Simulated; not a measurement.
# SnTl2Si2Cl6, r2SCAN: a self-consistent calculation at fixed positions

Program: an electronic-structure code (development build), plane waves with its own PAW datasets. The cell is a known structure type with other elements put in, at an estimated volume. It was generated, and needn't be a real material.

## Input

Lengths are in Å, energies in eV and positions fractional. Keys for the starting density, mixing and convergence are left out.

```yaml
crystal:
  lattice:
    - [6.827347, 0.0, 0.0]
    - [-3.413674, 5.912657, 0.0]
    - [0.0, 0.0, 7.322023]
  atoms:
    - { symbol: Sn, position: [0.0, 0.0, 0.0] }
    - { symbol: Tl, position: [0.33333, 0.66667, 0.3823] }
    - { symbol: Tl, position: [0.66667, 0.33333, 0.6177] }
    - { symbol: Si, position: [0.33333, 0.66667, 0.9266] }
    - { symbol: Si, position: [0.66667, 0.33333, 0.0734] }
    - { symbol: Cl, position: [0.2051, 0.3346, 0.7684] }
    - { symbol: Cl, position: [0.6654, 0.8705, 0.7684] }
    - { symbol: Cl, position: [0.1295, 0.7949, 0.7684] }
    - { symbol: Cl, position: [0.7949, 0.6654, 0.2316] }
    - { symbol: Cl, position: [0.3346, 0.1295, 0.2316] }
    - { symbol: Cl, position: [0.8705, 0.2051, 0.2316] }
kpoints:
  mp_grid: { grid: [3, 3, 3], shift: [0.0, 0.0, 0.5] }
magnetization:
  spin_polarized: false
scf:
  occupations: { method: fermi_dirac, width: 0.0131 }
  lower_state_search: "off"
hamiltonian:
  pseudopotentials: { kind: paw }
  xc: r2scan
basis:
  ecutwfc: 500
```

## Result

- Free energy: -36739.1591 eV per cell, -3339.9236 eV per atom (its zero depends on the PAW datasets)
- Energy extrapolated to zero smearing: -36739.1566 eV per cell
- Valence electrons: 90
- k-points at the start of the run: 8
- Spin: not polarised

Electrons near each atom are the smooth valence density's integral over a sphere (radii in Å: Sn 1.40, Tl 1.40, Si 1.40, Cl 1.28). The spheres may overlap, only waves up to 11 Å⁻¹ are summed, and the values aren't ionic charges.

| Atom | Electrons |
|---|---|
| Sn 1 | 12.22 |
| Tl 2 | 11.15 |
| Tl 3 | 11.15 |
| Si 4 | 3.15 |
| Si 5 | 3.15 |
| Cl 6 | 6.27 |
| Cl 7 | 6.27 |
| Cl 8 | 6.27 |
| Cl 9 | 6.27 |
| Cl 10 | 6.27 |
| Cl 11 | 6.27 |

Long-wave Fourier components of the smooth valence density, as its integral over the cell times exp(-iG·r), in electrons:

| h k l | d, Å | Re | Im |
|---|---|---|---|
| 0 0 1 | 7.322 | 5.45 | 0.00 |
| 0 1 0 | 5.913 | 3.58 | 0.00 |
| 1 -1 0 | 5.913 | 3.58 | 0.00 |
| 1 0 0 | 5.913 | 3.58 | 0.00 |
| 0 1 1 | 4.600 | 17.4 | 0.00 |
| 0 1 -1 | 4.600 | 15.1 | 0.00 |
| 1 0 1 | 4.600 | 15.1 | 0.00 |
| 1 0 -1 | 4.600 | 17.4 | 0.00 |
| 1 -1 1 | 4.600 | 17.4 | 0.00 |
| 1 -1 -1 | 4.600 | 15.1 | 0.00 |
| 0 0 2 | 3.661 | -12.7 | 0.00 |
| 1 1 0 | 3.414 | 18.7 | 0.00 |
| 1 -2 0 | 3.414 | 18.7 | 0.00 |
| 2 -1 0 | 3.414 | 18.7 | 0.00 |

This state isn't known to be the ground state.
